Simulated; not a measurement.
# Ag2Au4, LDA: a self-consistent calculation at fixed positions

Program: an electronic-structure code (development build), plane waves with its own PAW datasets. The cell is a known structure type with other elements put in, at an estimated volume. It was generated, and needn't be a real material.

## Input

Lengths are in Å, energies in eV and positions fractional. Keys for the starting density, mixing and convergence are left out.

```yaml
crystal:
  lattice:
    - [5.036588, 0.0, 0.0]
    - [0.0, 5.036588, 0.0]
    - [0.0, 0.0, 5.036588]
  atoms:
    - { symbol: Ag, position: [0.0, 0.0, 0.0] }
    - { symbol: Ag, position: [0.5, 0.5, 0.5] }
    - { symbol: Au, position: [0.25, 0.25, 0.25] }
    - { symbol: Au, position: [0.25, 0.75, 0.75] }
    - { symbol: Au, position: [0.75, 0.75, 0.25] }
    - { symbol: Au, position: [0.75, 0.25, 0.75] }
kpoints:
  mp_grid: { grid: [4, 4, 4], shift: [0.0, 0.0, 0.0] }
magnetization:
  spin_polarized: false
scf:
  occupations: { method: fermi_dirac }
  lower_state_search: "off"
hamiltonian:
  pseudopotentials: { kind: paw }
  xc: lda
basis:
  ecutwfc: 420
```

## Result

- Free energy: -66360.6000 eV per cell, -11060.1000 eV per atom (its zero depends on the PAW datasets)
- Energy extrapolated to zero smearing: -66360.5443 eV per cell
- Valence electrons: 114
- k-points at the start of the run: 10
- Spin: not polarised

Electrons near each atom are the smooth valence density's integral over a sphere (radii in Å: Ag 1.40, Au 1.40). The spheres may overlap, only waves up to 11 Å⁻¹ are summed, and the values aren't ionic charges.

| Atom | Electrons |
|---|---|
| Ag 1 | 19.59 |
| Ag 2 | 19.59 |
| Au 3 | 18.30 |
| Au 4 | 18.30 |
| Au 5 | 18.30 |
| Au 6 | 18.30 |

Long-wave Fourier components of the smooth valence density, as its integral over the cell times exp(-iG·r), in electrons:

| h k l | d, Å | Re | Im |
|---|---|---|---|
| 0 1 1 | 3.561 | 27.8 | 0.00 |
| 0 1 -1 | 3.561 | 27.8 | 0.00 |
| 1 0 1 | 3.561 | 27.8 | 0.00 |
| 1 0 -1 | 3.561 | 27.8 | 0.00 |
| 1 1 0 | 3.561 | 27.8 | 0.00 |
| 1 -1 0 | 3.561 | 27.8 | 0.00 |
| 1 1 1 | 2.908 | 0.00 | 45.5 |
| 1 1 -1 | 2.908 | 0.00 | -45.5 |
| 1 -1 1 | 2.908 | 0.00 | -45.5 |
| 1 -1 -1 | 2.908 | 0.00 | 45.5 |
| 0 0 2 | 2.518 | -17.5 | 0.00 |
| 0 2 0 | 2.518 | -17.5 | 0.00 |
| 2 0 0 | 2.518 | -17.5 | 0.00 |
| 1 1 2 | 2.056 | 17.3 | 0.00 |

This state isn't known to be the ground state.
